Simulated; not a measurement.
# RuSr2H6, r2SCAN: a self-consistent calculation at fixed positions

Program: an electronic-structure code (development build), plane waves with its own PAW datasets. The cell is strained, with displaced atoms. It was generated, and needn't be a real material.

## Input

Lengths are in Å, energies in eV and positions fractional. Keys for the starting density, mixing and convergence are left out.

```yaml
crystal:
  lattice:
    - [-0.048376, 3.693627, 3.602598]
    - [3.670496, 0.017382, 3.53684]
    - [3.761031, 3.718405, -0.073153]
  atoms:
    - { symbol: Ru, position: [0.015254, 0.981261, 0.010823] }
    - { symbol: Sr, position: [0.264441, 0.226734, 0.232856] }
    - { symbol: Sr, position: [0.74012, 0.744934, 0.765953] }
    - { symbol: H, position: [0.803896, 0.21514, 0.202027] }
    - { symbol: H, position: [0.205106, 0.777222, 0.213988] }
    - { symbol: H, position: [0.230017, 0.767791, 0.768923] }
    - { symbol: H, position: [0.777251, 0.207144, 0.780323] }
    - { symbol: H, position: [0.210977, 0.232034, 0.782888] }
    - { symbol: H, position: [0.785964, 0.786401, 0.218268] }
kpoints:
  mp_grid: { grid: [4, 4, 4], shift: [0.0, 0.0, 0.0] }
magnetization:
  spin_polarized: false
scf:
  occupations: { method: tetrahedron }
  lower_state_search: "off"
hamiltonian:
  pseudopotentials: { kind: paw }
  xc: r2scan
basis:
  ecutwfc: 500
```

## Result

- Free energy: -13101.6795 eV per cell, -1455.7422 eV per atom (its zero depends on the PAW datasets)
- Valence electrons: 42
- k-points at the start of the run: 36
- Spin: not polarised

Electrons near each atom are the smooth valence density's integral over a sphere (radii in Å: Ru 1.40, Sr 1.40, H 0.66). The spheres may overlap, only waves up to 11 Å⁻¹ are summed, and the values aren't ionic charges.

| Atom | Electrons |
|---|---|
| Ru 1 | 16.25 |
| Sr 2 | 8.10 |
| Sr 3 | 8.09 |
| H 4 | 0.77 |
| H 5 | 0.86 |
| H 6 | 0.72 |
| H 7 | 0.71 |
| H 8 | 0.75 |
| H 9 | 0.80 |

Long-wave Fourier components of the smooth valence density, as the integral over the cell of the density times exp(-iG·r), in electrons:

| h k l | d, Å | Re | Im |
|---|---|---|---|
| 0 0 1 | 4.321 | 15.0 | -0.79 |
| 1 0 0 | 4.284 | 12.6 | -1.22 |
| 1 1 1 | 4.207 | 12.2 | -0.62 |
| 0 1 0 | 4.182 | 13.9 | 1.53 |
| 0 1 1 | 3.738 | 1.89 | -0.72 |
| 1 0 1 | 3.697 | 1.58 | -1.95 |
| 1 1 0 | 3.604 | 1.74 | -0.42 |
| 1 0 -1 | 2.645 | 15.2 | -0.08 |
| 1 1 2 | 2.643 | 15.0 | -0.78 |
| 1 -1 0 | 2.614 | 14.7 | -2.32 |
| 0 1 -1 | 2.583 | 14.6 | 2.20 |
| 2 1 1 | 2.579 | 14.6 | -0.94 |
| 1 2 1 | 2.547 | 14.2 | 2.02 |
| 0 1 2 | 2.276 | 5.18 | -0.46 |

This state isn't known to be the ground state.
